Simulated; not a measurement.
# Mo2Ir2Cl8, a composed functional +U: a self-consistent calculation at fixed positions

Program: an electronic-structure code (development build), plane waves with its own PAW datasets. The cell is a slab in vacuum. It was generated, and needn't be a real material.

## Input

Lengths are in Å, energies in eV and positions fractional. Keys for the starting density, mixing and convergence are left out.

```yaml
crystal:
  lattice:
    - [8.218956, 0.0, 0.0]
    - [2.429387, -5.868338, 0.0]
    - [0.0, 0.0, 21.29953958]
  atoms:
    - { symbol: Mo, position: [0.878584, 0.075048, 0.46781707] }
    - { symbol: Mo, position: [0.443032, 0.794058, 0.53627808] }
    - { symbol: Ir, position: [0.062705, 0.451226, 0.60093034] }
    - { symbol: Ir, position: [0.296855, 0.331457, 0.40106898] }
    - { symbol: Cl, position: [0.973982, 0.253958, 0.39906966] }
    - { symbol: Cl, position: [0.697198, 0.78531, 0.5715416] }
    - { symbol: Cl, position: [0.068929, 0.720928, 0.47735621] }
    - { symbol: Cl, position: [0.538039, 0.559622, 0.44638166] }
    - { symbol: Cl, position: [0.384573, 0.570478, 0.59023618] }
    - { symbol: Cl, position: [0.675199, 0.012946, 0.42894254] }
    - { symbol: Cl, position: [0.282322, 0.12878, 0.50938142] }
    - { symbol: Cl, position: [0.826912, 0.231862, 0.5549915] }
kpoints:
  mp_grid: { grid: [3, 3, 1], shift: [0.5, 0.0, 0.0] }
magnetization:
  spin_polarized: false
scf:
  occupations: { method: fermi_dirac }
  lower_state_search: "off"
hamiltonian:
  pseudopotentials: { kind: paw }
  xc: { exchange: { rpbe: 0.13, b88: 0.87 }, correlation: lyp }
  hubbard:
    projectors: atomic
    sites:
      - { species: Ir, l: d, u: 2.06, j: 0.97 }
      - { species: Mo, l: d, u: 3.6, j: 0.75 }
efield:
  axis: 3
  dipole_correction: true
basis:
  ecutwfc: 420
```

## Result

- Free energy: -42514.5463 eV per cell, -3542.8789 eV per atom (its zero depends on the PAW datasets)
- Energy extrapolated to zero smearing: -42514.3042 eV per cell
- Valence electrons: 118
- k-points at the start of the run: 5
- Spin: not polarised

Electrons near each atom are the smooth valence density's integral over a sphere (radii in Å: Mo 1.40, Ir 1.40, Cl 1.28). The spheres may overlap, only waves up to 11 Å⁻¹ are summed, and the values aren't ionic charges.

| Atom | Electrons |
|---|---|
| Mo 1 | 13.50 |
| Mo 2 | 13.32 |
| Ir 3 | 15.44 |
| Ir 4 | 15.46 |
| Cl 5 | 6.29 |
| Cl 6 | 6.29 |
| Cl 7 | 6.27 |
| Cl 8 | 6.19 |
| Cl 9 | 6.46 |
| Cl 10 | 6.45 |
| Cl 11 | 6.39 |
| Cl 12 | 6.40 |

Eigenvalues of the Hubbard occupation matrices (for one spin):

- Mo 1 4d: 0.54 0.55 0.57 0.74 0.78
- Mo 2 4d: 0.46 0.55 0.58 0.73 0.82
- Ir 3 5d: 0.72 0.73 0.88 0.93 0.96
- Ir 4 5d: 0.69 0.74 0.90 0.95 0.95

Long-wave Fourier components of the smooth valence density, as its integral over the cell times exp(-iG·r), in electrons:

| h k l | d, Å | Re | Im |
|---|---|---|---|
| 0 0 1 | 21.299 | -105 | -0.37 |
| 0 0 2 | 10.650 | 70.1 | 0.57 |
| 1 0 0 | 7.594 | 5.03 | -9.87 |
| 1 0 1 | 7.153 | -4.44 | 9.98 |
| 1 0 -1 | 7.153 | -2.15 | 4.03 |
| 0 0 3 | 7.100 | -28.2 | -0.55 |
| 1 0 2 | 6.183 | 0.45 | -3.68 |
| 1 0 -2 | 6.183 | -2.11 | 3.63 |
| 0 1 0 | 5.868 | -7.75 | -11.4 |
| 1 1 0 | 5.851 | -7.49 | 1.23 |
| 0 1 1 | 5.657 | -8.37 | 0.25 |
| 0 1 -1 | 5.657 | 15.5 | 15.5 |
| 1 1 1 | 5.642 | 11.3 | -3.96 |
| 1 1 -1 | 5.642 | -3.57 | 4.08 |

This state isn't known to be the ground state.
